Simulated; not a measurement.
# Tb4In2P4, a composed functional: a self-consistent calculation at fixed positions

Program: an electronic-structure code (development build), plane waves with its own PAW datasets. The cell is a known structure type with other elements put in, at an estimated volume. It was generated, and needn't be a real material.

## Input

Lengths are in Å, energies in eV and positions fractional. Keys for the starting density, mixing and convergence are left out.

```yaml
crystal:
  lattice:
    - [7.23367103, 0.0, 0.0]
    - [0.0, 7.23367103, 0.0]
    - [0.0, 0.0, 4.15036783]
  atoms:
    - { symbol: Tb, position: [0.17836, 0.67836, 0.5] }
    - { symbol: Tb, position: [0.32164, 0.17836, 0.5] }
    - { symbol: Tb, position: [0.82164, 0.32164, 0.5] }
    - { symbol: Tb, position: [0.67836, 0.82164, 0.5] }
    - { symbol: In, position: [0.0, 0.0, 0.0] }
    - { symbol: In, position: [0.5, 0.5, 0.0] }
    - { symbol: P, position: [0.37868, 0.87868, 0.0] }
    - { symbol: P, position: [0.12132, 0.37868, 0.0] }
    - { symbol: P, position: [0.62132, 0.12132, 0.0] }
    - { symbol: P, position: [0.87868, 0.62132, 0.0] }
kpoints:
  mp_grid: { grid: [3, 3, 4], shift: [0.5, 0.5, 0.0] }
magnetization:
  spin_polarized: false
scf:
  occupations: { method: fermi_dirac }
  lower_state_search: "off"
hamiltonian:
  pseudopotentials: { kind: paw }
  xc:
    exchange: { pbe: { weight: 1.0, kappa: 0.784, mu: 0.1593 } }
    correlation: pbesol
basis:
  ecutwfc: 420
```

## Result

- Free energy: -53619.9098 eV per cell, -5361.9910 eV per atom (its zero depends on the PAW datasets)
- Energy extrapolated to zero smearing: -53618.3170 eV per cell
- Valence electrons: 122
- k-points at the start of the run: 9
- Spin: not polarised

Electrons near each atom are the smooth valence density's integral over a sphere (radii in Å: Tb 1.40, In 1.40, P 1.39). The spheres may overlap, only waves up to 11 Å⁻¹ are summed, and the values aren't ionic charges.

| Atom | Electrons |
|---|---|
| Tb 1 | 16.92 |
| Tb 2 | 16.92 |
| Tb 3 | 16.92 |
| Tb 4 | 16.92 |
| In 5 | 11.50 |
| In 6 | 11.50 |
| P 7 | 4.53 |
| P 8 | 4.53 |
| P 9 | 4.53 |
| P 10 | 4.53 |

Long-wave Fourier components of the smooth valence density, as its integral over the cell times exp(-iG·r), in electrons:

| h k l | d, Å | Re | Im |
|---|---|---|---|
| 1 1 0 | 5.115 | 1.77 | 0.00 |
| 1 -1 0 | 5.115 | 1.77 | 0.00 |
| 0 0 1 | 4.150 | -26.2 | 0.00 |
| 0 2 0 | 3.617 | -15.0 | 0.00 |
| 2 0 0 | 3.617 | -15.0 | 0.00 |
| 1 2 0 | 3.235 | -28.9 | 0.00 |
| 1 -2 0 | 3.235 | 28.9 | 0.00 |
| 2 1 0 | 3.235 | 28.9 | 0.00 |
| 2 -1 0 | 3.235 | -28.9 | 0.00 |
| 1 1 1 | 3.223 | 21.0 | 0.00 |
| 1 1 -1 | 3.223 | 21.0 | 0.00 |
| 1 -1 1 | 3.223 | 21.0 | 0.00 |
| 1 -1 -1 | 3.223 | 21.0 | 0.00 |
| 0 2 1 | 2.727 | 40.7 | 0.00 |

This state isn't known to be the ground state.
